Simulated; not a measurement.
# O2Na5HgS, PBE: a self-consistent calculation at fixed positions

Program: an electronic-structure code (development build), plane waves with its own PAW datasets. The cell is a known structure type with other elements put in, at an estimated volume. It was generated, and needn't be a real material.

## Input

Lengths are in Å, energies in eV and positions fractional. Keys for the starting density, mixing and convergence are left out.

```yaml
crystal:
  lattice:
    - [4.654973, 0.0, 0.0]
    - [0.0, 4.654973, 0.0]
    - [0.0, 0.0, 8.380896]
  atoms:
    - { symbol: O, position: [0.0, 0.0, 0.2198] }
    - { symbol: O, position: [0.0, 0.0, 0.7802] }
    - { symbol: Na, position: [0.5, 0.0, 0.2622] }
    - { symbol: Na, position: [0.0, 0.5, 0.2622] }
    - { symbol: Na, position: [0.5, 0.0, 0.7378] }
    - { symbol: Na, position: [0.0, 0.5, 0.7378] }
    - { symbol: Hg, position: [0.0, 0.0, 0.0] }
    - { symbol: Na, position: [0.0, 0.0, 0.5] }
    - { symbol: S, position: [0.5, 0.5, 0.5] }
kpoints:
  mp_grid: { grid: [4, 4, 2], shift: [0.5, 0.5, 0.5] }
magnetization:
  spin_polarized: false
scf:
  occupations: { method: fermi_dirac }
  lower_state_search: "off"
hamiltonian:
  pseudopotentials: { kind: paw }
  xc: pbe
basis:
  ecutwfc: 420
```

## Result

- Free energy: -23285.1567 eV per cell, -2587.2396 eV per atom (its zero depends on the PAW datasets)
- Energy extrapolated to zero smearing: -23285.1062 eV per cell
- Valence electrons: 83
- k-points at the start of the run: 3
- Spin: not polarised

Electrons near each atom are the smooth valence density's integral over a sphere (radii in Å: O 0.95, Na 1.40, Hg 1.40, S 1.32). The spheres may overlap, only waves up to 11 Å⁻¹ are summed, and the values aren't ionic charges.

| Atom | Electrons |
|---|---|
| O 1 | 5.76 |
| O 2 | 5.76 |
| Na 3 | 8.35 |
| Na 4 | 8.35 |
| Na 5 | 8.35 |
| Na 6 | 8.35 |
| Hg 7 | 19.33 |
| Na 8 | 8.31 |
| S 9 | 5.22 |

Long-wave Fourier components of the smooth valence density, as its integral over the cell times exp(-iG·r), in electrons:

| h k l | d, Å | Re | Im |
|---|---|---|---|
| 0 0 1 | 8.381 | 4.24 | 0.00 |
| 0 1 0 | 4.655 | 30.2 | 0.00 |
| 1 0 0 | 4.655 | 30.2 | 0.00 |
| 0 0 2 | 4.190 | -12.4 | 0.00 |
| 0 1 1 | 4.069 | 13.8 | 0.00 |
| 0 1 -1 | 4.069 | 13.8 | 0.00 |
| 1 0 1 | 4.069 | 13.8 | 0.00 |
| 1 0 -1 | 4.069 | 13.8 | 0.00 |
| 1 1 0 | 3.292 | 5.39 | 0.00 |
| 1 -1 0 | 3.292 | 5.39 | 0.00 |
| 0 1 2 | 3.114 | 7.92 | 0.00 |
| 0 1 -2 | 3.114 | 7.92 | 0.00 |
| 1 0 2 | 3.114 | 7.92 | 0.00 |
| 1 0 -2 | 3.114 | 7.92 | 0.00 |

This state isn't known to be the ground state.
